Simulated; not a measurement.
# Ta4Te4Se4Ga, a composed functional: a self-consistent calculation at fixed positions

Program: an electronic-structure code (development build), plane waves with its own PAW datasets. The cell matches entry 4000751 of the Crystallography Open Database, at 1.039 times its volume per atom.

## Input

Lengths are in Å, energies in eV and positions fractional. Keys for the starting density, mixing and convergence are left out.

```yaml
crystal:
  lattice:
    - [0.0, 5.491367, 5.491367]
    - [5.491367, 0.0, 5.491367]
    - [5.491367, 5.491367, 0.0]
  atoms:
    - { symbol: Ta, position: [0.5985, 0.5985, 0.5985] }
    - { symbol: Ta, position: [0.2045, 0.5985, 0.5985] }
    - { symbol: Ta, position: [0.5985, 0.5985, 0.2045] }
    - { symbol: Ta, position: [0.5985, 0.2045, 0.5985] }
    - { symbol: Te, position: [0.86367, 0.86367, 0.86367] }
    - { symbol: Te, position: [0.40899, 0.86367, 0.86367] }
    - { symbol: Te, position: [0.86367, 0.86367, 0.40899] }
    - { symbol: Te, position: [0.86367, 0.40899, 0.86367] }
    - { symbol: Se, position: [0.36673, 0.36673, 0.36673] }
    - { symbol: Se, position: [0.89981, 0.36673, 0.36673] }
    - { symbol: Se, position: [0.36673, 0.36673, 0.89981] }
    - { symbol: Se, position: [0.36673, 0.89981, 0.36673] }
    - { symbol: Ga, position: [0.0, 0.0, 0.0] }
kpoints:
  mp_grid: { grid: [3, 3, 3], shift: [0.0, 0.0, 0.0] }
magnetization:
  spin_polarized: false
scf:
  occupations: { method: fermi_dirac, width: 0.1074 }
  lower_state_search: "off"
hamiltonian:
  pseudopotentials: { kind: paw }
  xc: { exchange: r2scan, correlation: pbesol }
basis:
  ecutwfc: 500
```

## Result

- Free energy: -93584.5568 eV per cell, -7198.8121 eV per atom (its zero depends on the PAW datasets)
- Energy extrapolated to zero smearing: -93584.4264 eV per cell
- Valence electrons: 193
- k-points at the start of the run: 4
- Spin: not polarised

Electrons near each atom are the smooth valence density's integral over a sphere (radii in Å: Ta 1.40, Te 1.40, Se 1.40, Ga 1.40). The spheres may overlap, only waves up to 11 Å⁻¹ are summed, and the values aren't ionic charges.

| Atom | Electrons |
|---|---|
| Ta 1 | 11.12 |
| Ta 2 | 11.12 |
| Ta 3 | 11.12 |
| Ta 4 | 11.12 |
| Te 5 | 14.26 |
| Te 6 | 14.26 |
| Te 7 | 14.26 |
| Te 8 | 14.26 |
| Se 9 | 15.17 |
| Se 10 | 15.17 |
| Se 11 | 15.17 |
| Se 12 | 15.17 |
| Ga 13 | 12.09 |

Long-wave Fourier components of the smooth valence density, as its integral over the cell times exp(-iG·r), in electrons:

| h k l | d, Å | Re | Im |
|---|---|---|---|
| 0 0 1 | 6.341 | -13.6 | 8.67 |
| 0 1 0 | 6.341 | -13.6 | 8.67 |
| 1 0 0 | 6.341 | -13.6 | 8.67 |
| 1 1 1 | 6.341 | -13.6 | -8.67 |
| 0 1 1 | 5.491 | 11.5 | 0.00 |
| 1 0 1 | 5.491 | 11.5 | 0.00 |
| 1 1 0 | 5.491 | 11.5 | 0.00 |
| 0 1 -1 | 3.883 | 15.2 | 0.00 |
| 1 0 -1 | 3.883 | 15.2 | 0.00 |
| 1 1 2 | 3.883 | 15.2 | 0.00 |
| 1 2 1 | 3.883 | 15.2 | 0.00 |
| 1 -1 0 | 3.883 | 15.2 | 0.00 |
| 2 1 1 | 3.883 | 15.2 | 0.00 |
| 0 1 2 | 3.311 | 16.9 | 6.96 |

This state isn't known to be the ground state.
